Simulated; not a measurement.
# SnIn2C, a composed functional: a self-consistent calculation at fixed positions

Program: an electronic-structure code (development build), plane waves with its own PAW datasets. The cell is a known structure type with other elements put in, then strained and with its atoms displaced. It was generated, and needn't be a real material.

## Input

Lengths are in Å, energies in eV and positions fractional. Keys for the starting density, mixing and convergence are left out.

```yaml
crystal:
  lattice:
    - [-0.005831, 3.297066, 3.329531]
    - [3.324521, 0.018161, 3.30554]
    - [3.335128, 3.283681, 0.007554]
  atoms:
    - { symbol: Sn, position: [0.480579, 0.487103, 0.510541] }
    - { symbol: In, position: [0.278182, 0.271737, 0.231513] }
    - { symbol: In, position: [0.71218, 0.811478, 0.675172] }
    - { symbol: C, position: [0.026878, 0.942594, 0.963572] }
kpoints:
  mp_grid: { grid: [5, 5, 5], shift: [0.0, 0.0, 0.0] }
magnetization:
  spin_polarized: false
scf:
  occupations: { method: tetrahedron }
  lower_state_search: "off"
hamiltonian:
  pseudopotentials: { kind: paw }
  xc: { exchange: { pbe: 0.37, rpw86: 0.63 }, correlation: pbe }
basis:
  ecutwfc: 420
```

## Result

- Free energy: -17558.0807 eV per cell, -4389.5202 eV per atom (its zero depends on the PAW datasets)
- Valence electrons: 44
- k-points at the start of the run: 63
- Spin: not polarised

Electrons near each atom are the smooth valence density's integral over a sphere (radii in Å: Sn 1.40, In 1.40, C 1.06). The spheres may overlap, only waves up to 11 Å⁻¹ are summed, and the values aren't ionic charges.

| Atom | Electrons |
|---|---|
| Sn 1 | 12.51 |
| In 2 | 11.63 |
| In 3 | 11.64 |
| C 4 | 3.24 |

Long-wave Fourier components of the smooth valence density, as its integral over the cell times exp(-iG·r), in electrons:

| h k l | d, Å | Re | Im |
|---|---|---|---|
| 1 0 0 | 3.838 | -10.6 | -1.78 |
| 1 1 1 | 3.829 | -2.39 | 0.13 |
| 0 0 1 | 3.817 | -9.94 | 0.39 |
| 0 1 0 | 3.801 | -4.81 | -0.37 |
| 0 1 1 | 3.333 | -5.40 | 1.02 |
| 1 1 0 | 3.314 | -4.73 | 6.01 |
| 1 0 1 | 3.281 | -3.01 | -4.14 |
| 1 0 -1 | 2.356 | 19.1 | -2.50 |
| 1 2 1 | 2.344 | 18.6 | 0.17 |
| 2 1 1 | 2.343 | 18.0 | 2.97 |
| 1 1 2 | 2.340 | 17.4 | 5.07 |
| 1 -1 0 | 2.336 | 18.2 | 2.62 |
| 0 1 -1 | 2.320 | 17.1 | -4.68 |
| 1 -1 -1 | 2.009 | -2.95 | -1.30 |

This state isn't known to be the ground state.
